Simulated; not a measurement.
# Os2W2O8, a composed functional: a self-consistent calculation at fixed positions

Program: an electronic-structure code (development build), plane waves with its own PAW datasets. The cell is a known structure type with other elements put in, at an estimated volume. It was generated, and needn't be a real material.

## Input

Lengths are in Å, energies in eV and positions fractional. Keys for the starting density, mixing and convergence are left out.

```yaml
crystal:
  lattice:
    - [4.55172014, 2.86333254, 0.0]
    - [4.55172014, -2.86333254, 0.0]
    - [0.18213898, 0.0, -4.55460077]
  atoms:
    - { symbol: Os, position: [0.259, 0.259, 0.5142] }
    - { symbol: Os, position: [0.741, 0.741, 0.4858] }
    - { symbol: W, position: [0.7716, 0.2284, 0.0] }
    - { symbol: W, position: [0.2284, 0.7716, 0.0] }
    - { symbol: O, position: [0.3953, 0.9055, 0.6988] }
    - { symbol: O, position: [0.0945, 0.6047, 0.3012] }
    - { symbol: O, position: [0.6047, 0.0945, 0.3012] }
    - { symbol: O, position: [0.9055, 0.3953, 0.6988] }
    - { symbol: O, position: [0.1141, 0.1141, 0.2209] }
    - { symbol: O, position: [0.8859, 0.8859, 0.7791] }
    - { symbol: O, position: [0.4023, 0.4023, 0.8025] }
    - { symbol: O, position: [0.5977, 0.5977, 0.1975] }
kpoints:
  mp_grid: { grid: [4, 4, 4], shift: [0.0, 0.0, 0.0] }
magnetization:
  spin_polarized: false
scf:
  occupations: { method: fermi_dirac }
  lower_state_search: "off"
hamiltonian:
  pseudopotentials: { kind: paw }
  xc:
    exchange: { pbe: { weight: 1.0, kappa: 0.811, mu: 0.2358 } }
    correlation: pbesol
basis:
  ecutwfc: 420
```

## Result

- Free energy: -48248.5032 eV per cell, -4020.7086 eV per atom (its zero depends on the PAW datasets)
- Energy extrapolated to zero smearing: -48248.4015 eV per cell
- Valence electrons: 108
- k-points at the start of the run: 24
- Spin: not polarised

Electrons near each atom are the smooth valence density's integral over a sphere (radii in Å: Os 1.40, W 1.40, O 0.95). The spheres may overlap, only waves up to 11 Å⁻¹ are summed, and the values aren't ionic charges.

| Atom | Electrons |
|---|---|
| Os 1 | 16.28 |
| Os 2 | 16.28 |
| W 3 | 13.51 |
| W 4 | 13.51 |
| O 5 | 5.99 |
| O 6 | 5.99 |
| O 7 | 5.99 |
| O 8 | 5.99 |
| O 9 | 5.90 |
| O 10 | 5.90 |
| O 11 | 5.90 |
| O 12 | 5.90 |

Long-wave Fourier components of the smooth valence density, as its integral over the cell times exp(-iG·r), in electrons:

| h k l | d, Å | Re | Im |
|---|---|---|---|
| 0 1 0 | 4.846 | 1.19 | 0.00 |
| 1 0 0 | 4.846 | 1.19 | 0.00 |
| 0 0 1 | 4.555 | -5.16 | 0.00 |
| 1 1 0 | 4.548 | -5.40 | 0.00 |
| 0 1 1 | 3.355 | 3.35 | 0.00 |
| 1 0 1 | 3.355 | 3.35 | 0.00 |
| 1 1 1 | 3.285 | 37.5 | 0.00 |
| 0 1 -1 | 3.284 | 0.77 | 0.00 |
| 1 0 -1 | 3.284 | 0.77 | 0.00 |
| 1 1 -1 | 3.156 | 37.8 | 0.00 |
| 1 -1 0 | 2.863 | 4.05 | 0.00 |
| 1 2 0 | 2.680 | 1.71 | 0.00 |
| 2 1 0 | 2.680 | 1.71 | 0.00 |
| 1 -1 1 | 2.424 | -16.0 | 0.00 |

This state isn't known to be the ground state.
